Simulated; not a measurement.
# La2O4, PBE0: a self-consistent calculation at fixed positions

Program: an electronic-structure code (development build), plane waves with its own PAW datasets. The cell is a known structure type with other elements put in, at an estimated volume. It was generated, and needn't be a real material.

## Input

Lengths are in Å, energies in eV and positions fractional. Keys for the starting density, mixing and convergence are left out.

```yaml
crystal:
  lattice:
    - [-1.949841, 3.193561, 3.745088]
    - [3.899682, 0.0, 0.0]
    - [1.949841, 3.193561, -3.745088]
  atoms:
    - { symbol: La, position: [0.8116, 0.5616, 0.6884] }
    - { symbol: La, position: [0.1884, 0.4384, 0.3116] }
    - { symbol: O, position: [0.2117, 0.1608, 0.8901] }
    - { symbol: O, position: [0.6099, 0.1608, 0.2883] }
    - { symbol: O, position: [0.7883, 0.8392, 0.1099] }
    - { symbol: O, position: [0.3901, 0.8392, 0.7117] }
kpoints:
  mp_grid: { grid: [2, 3, 2], shift: [0, 0, 0] }
magnetization:
  spin_polarized: false
scf:
  occupations: { method: gaussian, width: 0.0255 }
hamiltonian:
  pseudopotentials: { kind: paw }
  xc: pbe0
basis:
  ecutwfc: 420
```

## Result

The hybrid ran on the mesh above. Its free energy and density were then corrected to a 4×5×4 mesh, by adding the change that a PBE run showed between the two meshes.

- Free energy: -14772.8880 eV per cell, -2462.1480 eV per atom (its zero depends on the PAW datasets)
- Valence electrons: 46
- k-points at the start of the run: 6
- Spin: not polarised

Electrons near each atom are the smooth valence density's integral over a sphere (radii in Å: La 1.40, O 0.95). The spheres may overlap, only waves up to 11 Å⁻¹ are summed, and the values aren't ionic charges.

| Atom | Electrons |
|---|---|
| La 1 | 8.01 |
| La 2 | 8.01 |
| O 3 | 5.43 |
| O 4 | 5.43 |
| O 5 | 5.43 |
| O 6 | 5.43 |

Long-wave Fourier components of the smooth valence density, as its integral over the cell times exp(-iG·r), in electrons:

| h k l | d, Å | Re | Im |
|---|---|---|---|
| 0 0 1 | 4.860 | 0.61 | 0.00 |
| 1 0 0 | 4.860 | -0.61 | 0.00 |
| 1 0 -1 | 3.745 | -1.13 | 0.00 |
| 0 1 0 | 3.459 | 1.43 | 0.00 |
| 1 -1 -1 | 3.459 | 1.43 | 0.00 |
| 1 0 1 | 3.194 | 6.32 | 0.00 |
| 0 1 -1 | 2.488 | 8.20 | 0.00 |
| 1 1 0 | 2.488 | -8.20 | 0.00 |
| 1 -1 -2 | 2.488 | 8.18 | 0.00 |
| 2 -1 -1 | 2.488 | -8.18 | 0.00 |
| 0 0 2 | 2.430 | -8.94 | 0.00 |
| 2 0 0 | 2.430 | -8.94 | 0.00 |
| 0 1 2 | 2.346 | 10.6 | 0.00 |
| 1 1 1 | 2.346 | 10.6 | 0.00 |

This state isn't known to be the ground state.
